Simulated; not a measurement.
# Li15Cl16, PBE: a self-consistent calculation at fixed positions

Program: an electronic-structure code (development build), plane waves with its own PAW datasets. The cell is a crystal's, with a point defect. It was generated, and needn't be a real material.

## Input

Lengths are in Å, energies in eV and positions fractional. Keys for the starting density, mixing and convergence are left out.

```yaml
crystal:
  lattice:
    - [-5.13494156, 5.13494156, 5.13494156]
    - [5.13494156, -5.13494156, 5.13494156]
    - [5.13494156, 5.13494156, -5.13494156]
  atoms:
    - { symbol: Li, position: [0.0, 0.25, 0.75] }
    - { symbol: Li, position: [0.0, 0.5, 0.5] }
    - { symbol: Li, position: [0.0, 0.75, 0.25] }
    - { symbol: Li, position: [0.25, 0.0, 0.75] }
    - { symbol: Li, position: [0.25, 0.25, 0.5] }
    - { symbol: Li, position: [0.25, 0.5, 0.25] }
    - { symbol: Li, position: [0.25, 0.75, 0.0] }
    - { symbol: Li, position: [0.5, 0.0, 0.5] }
    - { symbol: Li, position: [0.5, 0.25, 0.25] }
    - { symbol: Li, position: [0.5, 0.5, 0.0] }
    - { symbol: Li, position: [0.5, 0.75, 0.75] }
    - { symbol: Li, position: [0.75, 0.0, 0.25] }
    - { symbol: Li, position: [0.75, 0.25, 0.0] }
    - { symbol: Li, position: [0.75, 0.5, 0.75] }
    - { symbol: Li, position: [0.75, 0.75, 0.5] }
    - { symbol: Cl, position: [0.5, 0.5, 0.5] }
    - { symbol: Cl, position: [0.5, 0.75, 0.25] }
    - { symbol: Cl, position: [0.5, 0.0, 0.0] }
    - { symbol: Cl, position: [0.5, 0.25, 0.75] }
    - { symbol: Cl, position: [0.75, 0.5, 0.25] }
    - { symbol: Cl, position: [0.75, 0.75, 0.0], spin: 0.1667 }
    - { symbol: Cl, position: [0.75, 0.0, 0.75], spin: 0.1667 }
    - { symbol: Cl, position: [0.75, 0.25, 0.5] }
    - { symbol: Cl, position: [0.0, 0.5, 0.0] }
    - { symbol: Cl, position: [0.0, 0.75, 0.75], spin: 0.1667 }
    - { symbol: Cl, position: [0.0, 0.0, 0.5] }
    - { symbol: Cl, position: [0.0, 0.25, 0.25], spin: 0.1667 }
    - { symbol: Cl, position: [0.25, 0.5, 0.75] }
    - { symbol: Cl, position: [0.25, 0.75, 0.5] }
    - { symbol: Cl, position: [0.25, 0.0, 0.25], spin: 0.1667 }
    - { symbol: Cl, position: [0.25, 0.25, 0.0], spin: 0.1667 }
kpoints:
  mp_grid: { grid: [3, 3, 3], shift: [0.0, 0.0, 0.0] }
magnetization:
  spin_polarized: true
scf:
  occupations: { method: fermi_dirac }
hamiltonian:
  pseudopotentials: { kind: paw }
  xc: pbe
basis:
  ecutwfc: 420
```

## Result

- Free energy: -20396.0159 eV per cell, -657.9360 eV per atom (its zero depends on the PAW datasets)
- Energy extrapolated to zero smearing: -20395.8536 eV per cell
- Valence electrons: 157
- k-points at the start of the run: 4
- Spin: collinear, with every site's spin moment under 0.01 μB

Electrons near each atom are the smooth valence density's integral over a sphere (radii in Å: Li 1.40, Cl 1.28). The spheres may overlap, only waves up to 11 Å⁻¹ are summed, and the values aren't ionic charges.

| Atom | Electrons |
|---|---|
| Li 1 | 2.64 |
| Li 2 | 2.65 |
| Li 3 | 2.64 |
| Li 4 | 2.64 |
| Li 5 | 2.64 |
| Li 6 | 2.64 |
| Li 7 | 2.64 |
| Li 8 | 2.65 |
| Li 9 | 2.64 |
| Li 10 | 2.65 |
| Li 11 | 2.64 |
| Li 12 | 2.64 |
| Li 13 | 2.64 |
| Li 14 | 2.64 |
| Li 15 | 2.64 |
| Cl 16 | 6.26 |
| Cl 17 | 6.26 |
| Cl 18 | 6.26 |
| Cl 19 | 6.26 |
| Cl 20 | 6.26 |
| Cl 21 | 6.21 |
| Cl 22 | 6.21 |
| Cl 23 | 6.26 |
| Cl 24 | 6.26 |
| Cl 25 | 6.21 |
| Cl 26 | 6.26 |
| Cl 27 | 6.21 |
| Cl 28 | 6.26 |
| Cl 29 | 6.26 |
| Cl 30 | 6.21 |
| Cl 31 | 6.21 |

Long-wave Fourier components of the smooth valence density, as its integral over the cell times exp(-iG·r), in electrons:

| h k l | d, Å | Re | Im |
|---|---|---|---|
| 0 0 1 | 7.262 | -2.53 | 0.00 |
| 0 1 0 | 7.262 | -2.53 | 0.00 |
| 0 1 -1 | 7.262 | -2.53 | 0.00 |
| 1 0 0 | 7.262 | -2.53 | 0.00 |
| 1 0 -1 | 7.262 | -2.53 | 0.00 |
| 1 -1 0 | 7.262 | -2.53 | 0.00 |
| 1 1 -1 | 5.135 | -2.24 | 0.00 |
| 1 -1 1 | 5.135 | -2.24 | 0.00 |
| 1 -1 -1 | 5.135 | -2.24 | 0.00 |
| 0 1 1 | 4.193 | -2.14 | 0.00 |
| 0 1 -2 | 4.193 | -2.14 | 0.00 |
| 0 2 -1 | 4.193 | -2.14 | 0.00 |
| 1 0 1 | 4.193 | -2.14 | 0.00 |
| 1 0 -2 | 4.193 | -2.14 | 0.00 |

This state isn't known to be the ground state.
